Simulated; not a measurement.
# NaCd4Se3, a composed functional: a self-consistent calculation at fixed positions

Program: an electronic-structure code (development build), plane waves with its own PAW datasets. The cell is a known structure type with other elements put in, at an estimated volume. It was generated, and needn't be a real material.

## Input

Lengths are in Å, energies in eV and positions fractional. Keys for the starting density, mixing and convergence are left out.

```yaml
crystal:
  lattice:
    - [2.321185, 4.020403, 0.0]
    - [-2.321185, 4.020403, 0.0]
    - [0.0, -2.680268, 11.700238]
  atoms:
    - { symbol: Na, position: [0.5, 0.5, 0.5] }
    - { symbol: Cd, position: [0.09568, 0.09568, 0.28704] }
    - { symbol: Cd, position: [0.90432, 0.90432, 0.71296] }
    - { symbol: Cd, position: [0.29908, 0.29908, 0.89724] }
    - { symbol: Cd, position: [0.70092, 0.70092, 0.10276] }
    - { symbol: Se, position: [0.22053, 0.22053, 0.66159] }
    - { symbol: Se, position: [0.77947, 0.77947, 0.33841] }
    - { symbol: Se, position: [0.0, 0.0, 0.0] }
kpoints:
  mp_grid: { grid: [3, 3, 1], shift: [0, 0, 0] }
magnetization:
  spin_polarized: false
scf:
  occupations: { method: fermi_dirac }
hamiltonian:
  pseudopotentials: { kind: paw }
  xc: { preset: r2scan0, exx: 0.264 }
basis:
  ecutwfc: 500
```

## Result

The hybrid ran on the mesh above. Its free energy and density were then corrected to a 5×5×2 mesh, by adding the change that an r2SCAN run showed between the two meshes.

- Free energy: -50994.3757 eV per cell, -6374.2970 eV per atom (its zero depends on the PAW datasets)
- Valence electrons: 137
- k-points at the start of the run: 4
- Spin: not polarised

Electrons near each atom are the smooth valence density's integral over a sphere (radii in Å: Na 1.40, Cd 1.40, Se 1.40). The spheres may overlap, only waves up to 11 Å⁻¹ are summed, and the values aren't ionic charges.

| Atom | Electrons |
|---|---|
| Na 1 | 8.14 |
| Cd 2 | 18.62 |
| Cd 3 | 18.62 |
| Cd 4 | 18.61 |
| Cd 5 | 18.61 |
| Se 6 | 15.05 |
| Se 7 | 15.05 |
| Se 8 | 14.92 |

Long-wave Fourier components of the smooth valence density, as its integral over the cell times exp(-iG·r), in electrons:

| h k l | d, Å | Re | Im |
|---|---|---|---|
| 0 0 1 | 11.700 | 12.5 | 0.00 |
| 0 0 2 | 5.850 | -12.2 | 0.00 |
| 0 1 0 | 3.994 | 26.4 | 0.00 |
| 1 0 0 | 3.994 | 26.4 | 0.00 |
| 1 1 -1 | 3.994 | 26.4 | 0.00 |
| 0 1 -1 | 3.919 | -17.9 | 0.00 |
| 1 0 -1 | 3.919 | -17.9 | 0.00 |
| 1 1 0 | 3.919 | -17.9 | 0.00 |
| 0 0 3 | 3.900 | 39.3 | 0.00 |
| 0 1 1 | 3.655 | 25.0 | 0.00 |
| 1 0 1 | 3.655 | 25.0 | 0.00 |
| 1 1 -2 | 3.655 | 25.0 | 0.00 |
| 1 1 1 | 3.489 | -34.6 | 0.00 |
| 0 1 -2 | 3.489 | -34.6 | 0.00 |

This state isn't known to be the ground state.
